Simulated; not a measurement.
# Se2Re2, PBE: a self-consistent calculation at fixed positions

Program: an electronic-structure code (development build), plane waves with its own PAW datasets. The cell is a known structure type with other elements put in, at an estimated volume. It was generated, and needn't be a real material.

## Input

Lengths are in Å, energies in eV and positions fractional. Keys for the starting density, mixing and convergence are left out.

```yaml
crystal:
  lattice:
    - [0.0, 2.61598132, 2.61598132]
    - [2.61598132, 0.0, 2.61598132]
    - [5.23196265, 5.23196265, 0.0]
  atoms:
    - { symbol: Se, position: [0.5, 0.5, 0.25] }
    - { symbol: Se, position: [0.5, 0.5, 0.75] }
    - { symbol: Re, position: [0.0, 0.0, 0.0] }
    - { symbol: Re, position: [0.0, 0.0, 0.5] }
kpoints:
  mp_grid: { grid: [6, 6, 3], shift: [0.0, 0.0, 0.5] }
magnetization:
  spin_polarized: true
  magnetic_field: -202.09
scf:
  occupations: { method: fermi_dirac, width: 0.0174 }
hamiltonian:
  pseudopotentials: { kind: paw }
  xc: pbe
basis:
  ecutwfc: 420
```

## Result

- Free energy: -32669.1588 eV per cell, -8167.2897 eV per atom (its zero depends on the PAW datasets)
- Energy extrapolated to zero smearing: -32669.1562 eV per cell
- Valence electrons: 62
- k-points at the start of the run: 16
- Spin: collinear
- Total spin moment of the cell: about -3.9 μB

Electrons near each atom are the smooth valence density's integral over a sphere (radii in Å: Se 1.40, Re 1.40). The spheres may overlap, only waves up to 11 Å⁻¹ are summed, and the values aren't ionic charges. The spin moments are the program's own, from other spheres that don't overlap.

| Atom | Electrons | Spin moment, μB |
|---|---|---|
| Se 1 | 15.41 | -0.04 |
| Se 2 | 15.41 | -0.04 |
| Re 3 | 13.50 | -1.46 |
| Re 4 | 13.50 | -1.46 |

Long-wave Fourier components of the smooth valence density, as its integral over the cell times exp(-iG·r), in electrons:

| h k l | d, Å | Re | Im |
|---|---|---|---|
| 0 0 2 | 3.021 | -5.17 | 0.00 |
| 0 1 0 | 3.021 | -5.17 | 0.00 |
| 1 0 0 | 3.021 | -5.17 | 0.00 |
| 1 1 2 | 3.021 | -5.17 | 0.00 |
| 1 1 0 | 2.616 | 33.6 | 0.00 |
| 0 1 2 | 2.616 | 33.6 | 0.00 |
| 1 0 2 | 2.616 | 33.6 | 0.00 |
| 0 1 -2 | 1.850 | 22.2 | 0.00 |
| 1 0 -2 | 1.850 | 22.2 | 0.00 |
| 1 1 4 | 1.850 | 22.2 | 0.00 |
| 1 2 2 | 1.850 | 22.2 | 0.00 |
| 1 -1 0 | 1.850 | 22.2 | 0.00 |
| 2 1 2 | 1.850 | 22.2 | 0.00 |
| 0 1 4 | 1.577 | -6.64 | 0.00 |

This state isn't known to be the ground state.
